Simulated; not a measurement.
# MgGeSe4Li2, PBE: a self-consistent calculation at fixed positions

Program: an electronic-structure code (development build), plane waves with its own PAW datasets. The cell is a known structure type with other elements put in, then strained and with its atoms displaced. It was generated, and needn't be a real material.

## Input

Lengths are in Å, energies in eV and positions fractional. Keys for the starting density, mixing and convergence are left out.

```yaml
crystal:
  lattice:
    - [-3.296928, 3.288687, 3.86783]
    - [3.289897, -3.297137, 3.869038]
    - [3.298948, 3.299158, -3.875017]
  atoms:
    - { symbol: Mg, position: [0.001017, 0.006482, 0.995828] }
    - { symbol: Ge, position: [0.496168, 0.502941, 0.001524] }
    - { symbol: Se, position: [0.465614, 0.484764, 0.612458] }
    - { symbol: Se, position: [0.524788, 0.124417, 0.982881] }
    - { symbol: Se, position: [0.85749, 0.843837, 0.389686] }
    - { symbol: Se, position: [0.135131, 0.523235, 0.998806] }
    - { symbol: Li, position: [0.742277, 0.255515, 0.505842] }
    - { symbol: Li, position: [0.265483, 0.756512, 0.518831] }
kpoints:
  mp_grid: { grid: [4, 4, 4], shift: [0.5, 0.5, 0.5] }
magnetization:
  spin_polarized: false
scf:
  occupations: { method: fermi_dirac }
  lower_state_search: "off"
hamiltonian:
  pseudopotentials: { kind: paw }
  xc: pbe
basis:
  ecutwfc: 420
```

## Result

- Free energy: -28509.8324 eV per cell, -3563.7291 eV per atom (its zero depends on the PAW datasets)
- Energy extrapolated to zero smearing: -28509.8322 eV per cell
- Valence electrons: 94
- k-points at the start of the run: 32
- Spin: not polarised

Electrons near each atom are the smooth valence density's integral over a sphere (radii in Å: Mg 1.40, Ge 1.40, Se 1.40, Li 1.40). The spheres may overlap, only waves up to 11 Å⁻¹ are summed, and the values aren't ionic charges.

| Atom | Electrons |
|---|---|
| Mg 1 | 8.55 |
| Ge 2 | 13.69 |
| Se 3 | 15.23 |
| Se 4 | 15.19 |
| Se 5 | 15.25 |
| Se 6 | 15.24 |
| Li 7 | 2.87 |
| Li 8 | 3.13 |

Long-wave Fourier components of the smooth valence density, as its integral over the cell times exp(-iG·r), in electrons:

| h k l | d, Å | Re | Im |
|---|---|---|---|
| 0 1 -1 | 5.021 | -11.9 | -3.09 |
| 1 0 -1 | 5.021 | -12.8 | 0.74 |
| 0 1 0 | 5.012 | -13.4 | 2.32 |
| 1 0 0 | 5.010 | -13.2 | -0.74 |
| 0 0 1 | 4.660 | 21.4 | 2.16 |
| 1 -1 0 | 4.657 | 20.7 | 2.00 |
| 1 1 -1 | 3.868 | -10.2 | -1.34 |
| 1 -1 -1 | 3.294 | -13.7 | 2.37 |
| 1 -1 1 | 3.294 | -15.5 | -0.01 |
| 1 1 -2 | 2.981 | 18.0 | 35.0 |
| 0 2 -1 | 2.976 | 19.5 | -34.0 |
| 2 0 -1 | 2.975 | 19.2 | -34.4 |
| 1 1 0 | 2.972 | 14.9 | 31.1 |
| 1 0 -2 | 2.757 | 4.39 | -20.2 |

This state isn't known to be the ground state.
